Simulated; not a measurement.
# BaTi2Cr2, LDA: a self-consistent calculation at fixed positions

Program: an electronic-structure code (development build), plane waves with its own PAW datasets. The cell is a known structure type with other elements put in, at an estimated volume. It was generated, and needn't be a real material.

## Input

Lengths are in Å, energies in eV and positions fractional. Keys for the starting density, mixing and convergence are left out.

```yaml
crystal:
  lattice:
    - [0.0, 3.95709004, 0.0]
    - [3.95709004, 0.0, 0.0]
    - [1.97854502, 1.97854502, -6.40123277]
  atoms:
    - { symbol: Ba, position: [0.0, 0.0, 0.0] }
    - { symbol: Ti, position: [0.357, 0.357, 0.286] }
    - { symbol: Ti, position: [0.643, 0.643, 0.714] }
    - { symbol: Cr, position: [0.75, 0.25, 0.5] }
    - { symbol: Cr, position: [0.25, 0.75, 0.5] }
kpoints:
  mp_grid: { grid: [5, 5, 3], shift: [0.5, 0.5, 0.5] }
magnetization:
  spin_polarized: false
scf:
  occupations: { method: fermi_dirac }
  lower_state_search: "off"
hamiltonian:
  pseudopotentials: { kind: paw }
  xc: lda
basis:
  ecutwfc: 420
```

## Result

- Free energy: -17322.1907 eV per cell, -3464.4381 eV per atom (its zero depends on the PAW datasets)
- Energy extrapolated to zero smearing: -17322.0339 eV per cell
- Valence electrons: 62
- k-points at the start of the run: 24
- Spin: not polarised

Electrons near each atom are the smooth valence density's integral over a sphere (radii in Å: Ba 1.40, Ti 1.40, Cr 1.40). The spheres may overlap, only waves up to 11 Å⁻¹ are summed, and the values aren't ionic charges.

| Atom | Electrons |
|---|---|
| Ba 1 | 7.48 |
| Ti 2 | 11.27 |
| Ti 3 | 11.27 |
| Cr 4 | 13.70 |
| Cr 5 | 13.70 |

Long-wave Fourier components of the smooth valence density, as its integral over the cell times exp(-iG·r), in electrons:

| h k l | d, Å | Re | Im |
|---|---|---|---|
| 0 0 1 | 6.401 | -22.6 | 0.00 |
| 0 1 0 | 3.781 | -5.74 | 0.00 |
| 0 1 1 | 3.781 | -5.75 | 0.00 |
| 1 0 0 | 3.781 | -5.74 | 0.00 |
| 1 0 1 | 3.781 | -5.75 | 0.00 |
| 0 0 2 | 3.201 | 9.57 | 0.00 |
| 0 1 2 | 2.902 | 16.1 | 0.00 |
| 0 1 -1 | 2.902 | 16.1 | 0.00 |
| 1 0 2 | 2.902 | 16.1 | 0.00 |
| 1 0 -1 | 2.902 | 16.1 | 0.00 |
| 1 1 1 | 2.798 | -1.07 | 0.00 |
| 1 -1 0 | 2.798 | -1.08 | 0.00 |
| 1 1 0 | 2.564 | 16.2 | 0.00 |
| 1 1 2 | 2.564 | 16.2 | 0.00 |

This state isn't known to be the ground state.
